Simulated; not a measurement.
# CdGa2F4, r2SCAN: a self-consistent calculation at fixed positions

Program: an electronic-structure code (development build), plane waves with its own PAW datasets. The cell is a known structure type with other elements put in, then strained and with its atoms displaced. It was generated, and needn't be a real material.

## Input

Lengths are in Å, energies in eV and positions fractional. Keys for the starting density, mixing and convergence are left out.

```yaml
crystal:
  lattice:
    - [0.065158, 5.062819, 0.11641]
    - [4.916612, 0.065158, -0.041364]
    - [2.530973, 2.45117, -4.755934]
  atoms:
    - { symbol: Cd, position: [0.004006, 0.995025, 0.008766] }
    - { symbol: Ga, position: [0.761726, 0.230009, 0.482793] }
    - { symbol: Ga, position: [0.483725, 0.524854, 0.005434] }
    - { symbol: F, position: [0.408448, 0.38165, 0.737874] }
    - { symbol: F, position: [0.57603, 0.10711, 0.269946] }
    - { symbol: F, position: [0.85764, 0.878981, 0.724035] }
    - { symbol: F, position: [0.15289, 0.597049, 0.267625] }
kpoints:
  mp_grid: { grid: [4, 4, 4], shift: [0.0, 0.0, 0.5] }
magnetization:
  spin_polarized: false
scf:
  occupations: { method: fermi_dirac }
  lower_state_search: "off"
hamiltonian:
  pseudopotentials: { kind: paw }
  xc: r2scan
basis:
  ecutwfc: 500
```

## Result

- Free energy: -19086.7037 eV per cell, -2726.6720 eV per atom (its zero depends on the PAW datasets)
- Energy extrapolated to zero smearing: -19086.6675 eV per cell
- Valence electrons: 74
- k-points at the start of the run: 32
- Spin: not polarised

Electrons near each atom are the smooth valence density's integral over a sphere (radii in Å: Cd 1.40, Ga 1.40, F 0.96). The spheres may overlap, only waves up to 11 Å⁻¹ are summed, and the values aren't ionic charges.

| Atom | Electrons |
|---|---|
| Cd 1 | 18.55 |
| Ga 2 | 12.01 |
| Ga 3 | 12.00 |
| F 4 | 6.69 |
| F 5 | 6.71 |
| F 6 | 6.74 |
| F 7 | 6.74 |

Long-wave Fourier components of the smooth valence density, as its integral over the cell times exp(-iG·r), in electrons:

| h k l | d, Å | Re | Im |
|---|---|---|---|
| 0 0 1 | 4.789 | 13.6 | -2.54 |
| 1 0 0 | 4.561 | 3.16 | 8.34 |
| 0 1 1 | 4.404 | 2.59 | 11.7 |
| 1 0 1 | 4.388 | 2.45 | -12.3 |
| 0 1 0 | 4.342 | 6.65 | -8.47 |
| 1 1 1 | 3.573 | 14.8 | -2.49 |
| 1 -1 0 | 3.478 | 14.7 | 4.21 |
| 1 1 0 | 2.892 | 29.6 | 20.8 |
| 1 -1 -1 | 2.876 | 28.9 | -21.1 |
| 1 1 2 | 2.836 | 31.4 | -20.6 |
| 1 0 -1 | 2.759 | 5.59 | -9.90 |
| 1 -1 1 | 2.756 | 30.5 | 19.9 |
| 0 1 2 | 2.699 | 8.22 | -7.29 |
| 0 1 -1 | 2.656 | 3.80 | 10.2 |

This state isn't known to be the ground state.
